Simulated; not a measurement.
# Hg2Yb2, PBE: a self-consistent calculation at fixed positions

Program: an electronic-structure code (development build), plane waves with its own PAW datasets. The cell is strained, with displaced atoms. It was generated, and needn't be a real material.

## Input

Lengths are in Å, energies in eV and positions fractional. Keys for the starting density, mixing and convergence are left out.

```yaml
crystal:
  lattice:
    - [3.57149, -0.031168, -3.667703]
    - [-0.02344, 3.535793, 0.007728]
    - [3.697967, -0.015711, 3.794179]
  atoms:
    - { symbol: Hg, position: [0.005066, 0.969163, 0.010551] }
    - { symbol: Hg, position: [0.515634, 0.109498, 0.464869] }
    - { symbol: Yb, position: [0.086095, 0.443448, 0.476053] }
    - { symbol: Yb, position: [0.403895, 0.52735, 0.04932] }
kpoints:
  mp_grid: { grid: [4, 5, 4], shift: [0.5, 0.0, 0.0] }
magnetization:
  spin_polarized: false
scf:
  occupations: { method: fermi_dirac }
  lower_state_search: "off"
hamiltonian:
  pseudopotentials: { kind: paw }
  xc: pbe
basis:
  ecutwfc: 420
```

## Result

- Free energy: -55216.5029 eV per cell, -13804.1257 eV per atom (its zero depends on the PAW datasets)
- Energy extrapolated to zero smearing: -55216.4101 eV per cell
- Valence electrons: 88
- k-points at the start of the run: 40
- Spin: not polarised

Electrons near each atom are the smooth valence density's integral over a sphere (radii in Å: Hg 1.40, Yb 1.40). The spheres may overlap, only waves up to 11 Å⁻¹ are summed, and the values aren't ionic charges.

| Atom | Electrons |
|---|---|
| Hg 1 | 18.79 |
| Hg 2 | 18.83 |
| Yb 3 | 22.27 |
| Yb 4 | 22.31 |

Long-wave Fourier components of the smooth valence density, as the integral over the cell of the density times exp(-iG·r), in electrons:

| h k l | d, Å | Re | Im |
|---|---|---|---|
| 0 0 1 | 5.296 | -0.37 | -14.3 |
| 1 0 0 | 5.117 | 0.78 | -21.2 |
| 1 0 -1 | 3.729 | 3.15 | -6.93 |
| 1 0 1 | 3.633 | -5.64 | 2.00 |
| 0 1 0 | 3.535 | -9.76 | -9.44 |
| 0 1 -1 | 2.949 | 4.19 | 13.9 |
| 0 1 1 | 2.932 | 1.04 | 22.5 |
| 1 -1 0 | 2.926 | 3.23 | 14.3 |
| 1 1 0 | 2.892 | 2.19 | 20.1 |
| 0 0 2 | 2.648 | 47.7 | -1.03 |
| 1 -1 -1 | 2.572 | 34.9 | 2.46 |
| 1 1 -1 | 2.560 | 41.0 | -1.50 |
| 2 0 0 | 2.559 | 33.3 | -2.00 |
| 1 -1 1 | 2.551 | 41.5 | 1.25 |

This state isn't known to be the ground state.
